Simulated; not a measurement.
# WCl6, a composed functional: a self-consistent calculation at fixed positions

Program: an electronic-structure code (development build), plane waves with its own PAW datasets. The cell is disordered. It was generated, and needn't be a real material.

## Input

Lengths are in Å, energies in eV and positions fractional. Keys for the starting density, mixing and convergence are left out.

```yaml
crystal:
  lattice:
    - [6.877255, -0.484677, 2.892649]
    - [1.041833, 5.569155, 0.688861]
    - [-0.430107, 0.731949, 5.004141]
  atoms:
    - { symbol: W, position: [0.76686, 0.53792, 0.771872] }
    - { symbol: Cl, position: [0.478659, 0.086319, 0.061437] }
    - { symbol: Cl, position: [0.13674, 0.88035, 0.571901] }
    - { symbol: Cl, position: [0.129576, 0.589958, 0.173881] }
    - { symbol: Cl, position: [0.451591, 0.52898, 0.410724] }
    - { symbol: Cl, position: [0.097659, 0.143832, 0.010979] }
    - { symbol: Cl, position: [0.726024, 0.1105, 0.403372] }
kpoints:
  mp_grid: { grid: [3, 3, 4], shift: [0.0, 0.0, 0.5] }
magnetization:
  spin_polarized: false
scf:
  occupations: { method: fermi_dirac }
  lower_state_search: "off"
hamiltonian:
  pseudopotentials: { kind: paw }
  xc: { exchange: r2scan, correlation: pbesol }
basis:
  ecutwfc: 500
```

## Result

- Free energy: -16918.7789 eV per cell, -2416.9684 eV per atom (its zero depends on the PAW datasets)
- Energy extrapolated to zero smearing: -16918.5806 eV per cell
- Valence electrons: 56
- k-points at the start of the run: 18
- Spin: not polarised

Electrons near each atom are the smooth valence density's integral over a sphere (radii in Å: W 1.40, Cl 1.28). The spheres may overlap, only waves up to 11 Å⁻¹ are summed, and the values aren't ionic charges.

| Atom | Electrons |
|---|---|
| W 1 | 11.44 |
| Cl 2 | 5.99 |
| Cl 3 | 5.95 |
| Cl 4 | 5.98 |
| Cl 5 | 5.98 |
| Cl 6 | 5.92 |
| Cl 7 | 5.98 |

Long-wave Fourier components of the smooth valence density, as its integral over the cell times exp(-iG·r), in electrons:

| h k l | d, Å | Re | Im |
|---|---|---|---|
| 1 0 0 | 7.120 | 1.56 | 2.49 |
| 0 1 0 | 5.514 | -4.02 | -0.57 |
| 0 0 1 | 4.742 | 0.34 | -0.55 |
| 1 1 0 | 4.553 | 4.07 | -2.71 |
| 1 0 1 | 4.550 | -6.72 | 0.71 |
| 1 -1 0 | 4.189 | -2.16 | -9.07 |
| 1 1 1 | 4.060 | 1.05 | -7.77 |
| 0 1 1 | 4.042 | -2.25 | -10.7 |
| 2 0 0 | 3.560 | -3.95 | -8.30 |
| 1 0 -1 | 3.533 | 10.5 | -6.01 |
| 2 0 1 | 3.304 | 1.80 | -10.5 |
| 0 1 -1 | 3.270 | 4.25 | -0.07 |
| 2 1 1 | 3.169 | 13.8 | 7.92 |
| 1 -1 -1 | 3.144 | -12.4 | -6.48 |

This state isn't known to be the ground state.
